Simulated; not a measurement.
# Ni4Sn2V2, PBE: a self-consistent calculation at fixed positions

Program: an electronic-structure code (development build), plane waves with its own PAW datasets. The cell is strained, with displaced atoms. It was generated, and needn't be a real material.

## Input

Lengths are in Å, energies in eV and positions fractional. Keys for the starting density, mixing and convergence are left out.

```yaml
crystal:
  lattice:
    - [-3.025739, 0.036246, 3.102991]
    - [3.065618, 0.007152, 3.142871]
    - [-0.029094, 6.117066, 0.043399]
  atoms:
    - { symbol: Ni, position: [0.95269, 0.498607, 0.244909] }
    - { symbol: Ni, position: [0.476542, 0.992642, 0.770118] }
    - { symbol: Ni, position: [0.992641, 0.47886, 0.780714] }
    - { symbol: Ni, position: [0.467895, 0.966028, 0.292837] }
    - { symbol: Sn, position: [0.061238, 0.089143, 0.029451] }
    - { symbol: Sn, position: [0.464413, 0.43938, 0.528786] }
    - { symbol: V, position: [0.013213, 0.066936, 0.535798] }
    - { symbol: V, position: [0.571212, 0.456668, 0.992402] }
kpoints:
  mp_grid: { grid: [4, 4, 3], shift: [0.5, 0.5, 0.0] }
magnetization:
  spin_polarized: false
scf:
  occupations: { method: fermi_dirac }
  lower_state_search: "off"
hamiltonian:
  pseudopotentials: { kind: paw }
  xc: pbe
basis:
  ecutwfc: 420
```

## Result

- Free energy: -41230.2190 eV per cell, -5153.7774 eV per atom (its zero depends on the PAW datasets)
- Energy extrapolated to zero smearing: -41230.0922 eV per cell
- Valence electrons: 126
- k-points at the start of the run: 24
- Spin: not polarised

Electrons near each atom are the smooth valence density's integral over a sphere (radii in Å: Ni 1.38, Sn 1.40, V 1.40). The spheres may overlap, only waves up to 11 Å⁻¹ are summed, and the values aren't ionic charges.

| Atom | Electrons |
|---|---|
| Ni 1 | 17.90 |
| Ni 2 | 17.90 |
| Ni 3 | 18.10 |
| Ni 4 | 17.74 |
| Sn 5 | 12.75 |
| Sn 6 | 12.59 |
| V 7 | 12.27 |
| V 8 | 12.37 |

Long-wave Fourier components of the smooth valence density, as the integral over the cell of the density times exp(-iG·r), in electrons:

| h k l | d, Å | Re | Im |
|---|---|---|---|
| 0 0 1 | 6.116 | 1.68 | 3.22 |
| 0 1 0 | 4.389 | -1.60 | -14.8 |
| 1 0 0 | 4.332 | 0.25 | -2.79 |
| 0 1 1 | 3.571 | -1.40 | -1.80 |
| 1 0 1 | 3.563 | 7.93 | 2.47 |
| 0 1 -1 | 3.561 | -11.0 | -0.92 |
| 1 0 -1 | 3.508 | 2.60 | 5.90 |
| 1 1 0 | 3.123 | -25.5 | -22.8 |
| 0 0 2 | 3.058 | -20.1 | 6.02 |
| 1 -1 0 | 3.045 | -23.8 | -6.63 |
| 1 1 1 | 2.797 | -7.33 | -6.66 |
| 1 1 -1 | 2.765 | 3.24 | -8.25 |
| 1 -1 1 | 2.737 | -5.69 | -3.97 |
| 1 -1 -1 | 2.716 | 0.77 | -6.63 |

This state isn't known to be the ground state. Spin polarisation was switched off, and a magnetic state may lie much lower.
